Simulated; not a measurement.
# ReLi, a composed functional: a self-consistent calculation at fixed positions

Program: an electronic-structure code (development build), plane waves with its own PAW datasets. The cell is a known structure type with other elements put in, at an estimated volume. It was generated, and needn't be a real material.

## Input

Lengths are in Å, energies in eV and positions fractional. Keys for the starting density, mixing and convergence are left out.

```yaml
crystal:
  lattice:
    - [2.980889, 0.0, 0.0]
    - [0.0, 2.980889, 0.0]
    - [0.0, 0.0, 2.980889]
  atoms:
    - { symbol: Re, position: [0.0, 0.0, 0.0] }
    - { symbol: Li, position: [0.5, 0.5, 0.5] }
kpoints:
  mp_grid: { grid: [6, 6, 6], shift: [0.0, 0.0, 0.0] }
magnetization:
  spin_polarized: false
scf:
  occupations: { method: fermi_dirac }
  lower_state_search: "off"
hamiltonian:
  pseudopotentials: { kind: paw }
  xc: { exchange: { slater: 0.19, pbe: 0.81 }, correlation: lda }
basis:
  ecutwfc: 420
```

## Result

- Free energy: -11093.6151 eV per cell, -5546.8076 eV per atom (its zero depends on the PAW datasets)
- Energy extrapolated to zero smearing: -11093.5750 eV per cell
- Valence electrons: 18
- k-points at the start of the run: 20
- Spin: not polarised

Electrons near each atom are the smooth valence density's integral over a sphere (radii in Å: Re 1.40, Li 1.40). The spheres may overlap, only waves up to 11 Å⁻¹ are summed, and the values aren't ionic charges.

| Atom | Electrons |
|---|---|
| Re 1 | 13.48 |
| Li 2 | 3.71 |

Long-wave Fourier components of the smooth valence density, as its integral over the cell times exp(-iG·r), in electrons:

| h k l | d, Å | Re | Im |
|---|---|---|---|
| 0 0 1 | 2.981 | 6.22 | 0.00 |
| 0 1 0 | 2.981 | 6.22 | 0.00 |
| 1 0 0 | 2.981 | 6.22 | 0.00 |
| 0 1 1 | 2.108 | 6.53 | 0.00 |
| 0 1 -1 | 2.108 | 6.53 | 0.00 |
| 1 0 1 | 2.108 | 6.53 | 0.00 |
| 1 0 -1 | 2.108 | 6.53 | 0.00 |
| 1 1 0 | 2.108 | 6.53 | 0.00 |
| 1 -1 0 | 2.108 | 6.53 | 0.00 |
| 1 1 1 | 1.721 | 1.96 | 0.00 |
| 1 1 -1 | 1.721 | 1.96 | 0.00 |
| 1 -1 1 | 1.721 | 1.96 | 0.00 |
| 1 -1 -1 | 1.721 | 1.96 | 0.00 |
| 0 0 2 | 1.490 | 3.55 | 0.00 |

This state isn't known to be the ground state.
